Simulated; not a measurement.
# Si2Nd2Cu2, a composed functional +U: a self-consistent calculation at fixed positions

Program: an electronic-structure code (development build), plane waves with its own PAW datasets. The cell is a known structure type with other elements put in, at an estimated volume. It was generated, and needn't be a real material.

## Input

Lengths are in Å, energies in eV and positions fractional. Keys for the starting density, mixing and convergence are left out.

```yaml
crystal:
  lattice:
    - [4.31268876, 0.0, 0.0]
    - [-2.15634438, 3.73489833, 0.0]
    - [0.0, 0.0, 7.48200325]
  atoms:
    - { symbol: Si, position: [0.3333, 0.6667, 0.75] }
    - { symbol: Si, position: [0.6666, 0.3333, 0.25] }
    - { symbol: Nd, position: [0.0, 0.0, 0.0] }
    - { symbol: Nd, position: [0.0, 0.0, 0.5] }
    - { symbol: Cu, position: [0.3333, 0.6667, 0.25] }
    - { symbol: Cu, position: [0.6666, 0.3333, 0.75] }
kpoints:
  mp_grid: { grid: [5, 5, 3], shift: [0.0, 0.0, 0.0] }
magnetization:
  spin_polarized: false
scf:
  occupations: { method: fermi_dirac }
hamiltonian:
  pseudopotentials: { kind: paw }
  xc: { exchange: { pbe: 0.85, rpw86: 0.15 }, correlation: pbe }
  hubbard:
    projectors: all-electron-ortho-atomic
    sites:
      - { species: Cu, l: d, u_eff: 5.44 }
      - { species: Nd, l: f, u_eff: 2.56 }
basis:
  ecutwfc: 420
```

## Result

- Free energy: -29209.4101 eV per cell, -4868.2350 eV per atom (its zero depends on the PAW datasets)
- Energy extrapolated to zero smearing: -29209.2752 eV per cell
- Valence electrons: 74
- k-points at the start of the run: 38 (the crystal's symmetry wasn't imposed)
- Spin: not polarised

Electrons near each atom are the smooth valence density's integral over a sphere (radii in Å: Si 1.40, Nd 1.40, Cu 1.40). The spheres may overlap, only waves up to 11 Å⁻¹ are summed, and the values aren't ionic charges.

| Atom | Electrons |
|---|---|
| Si 1 | 3.40 |
| Si 2 | 3.40 |
| Nd 3 | 11.51 |
| Nd 4 | 11.51 |
| Cu 5 | 18.60 |
| Cu 6 | 18.60 |

Eigenvalues of the Hubbard occupation matrices (for one spin):

- Nd 3 4f: 0.01 0.01 0.01 0.02 0.02 0.58 0.98
- Nd 4 4f: 0.01 0.01 0.01 0.02 0.02 0.58 0.98
- Cu 5 3d: 0.97 0.97 0.98 0.98 0.98
- Cu 6 3d: 0.97 0.97 0.98 0.98 0.98

Long-wave Fourier components of the smooth valence density, as its integral over the cell times exp(-iG·r), in electrons:

| h k l | d, Å | Re | Im |
|---|---|---|---|
| 0 0 2 | 3.741 | -18.9 | 0.00 |
| 0 1 0 | 3.735 | -1.22 | 0.00 |
| 1 0 0 | 3.735 | -1.23 | -0.01 |
| 1 -1 0 | 3.735 | -1.23 | -0.01 |
| 0 1 1 | 3.342 | 23.9 | 0.00 |
| 0 1 -1 | 3.342 | -23.9 | 0.00 |
| 1 0 1 | 3.342 | -23.9 | -0.01 |
| 1 0 -1 | 3.342 | 23.9 | 0.01 |
| 1 -1 1 | 3.342 | 23.9 | 0.01 |
| 1 -1 -1 | 3.342 | -23.9 | -0.01 |
| 0 1 2 | 2.643 | 25.3 | 0.00 |
| 0 1 -2 | 2.643 | 25.3 | 0.00 |
| 1 0 2 | 2.643 | 25.3 | 0.00 |
| 1 0 -2 | 2.643 | 25.3 | 0.00 |

This state isn't known to be the ground state.
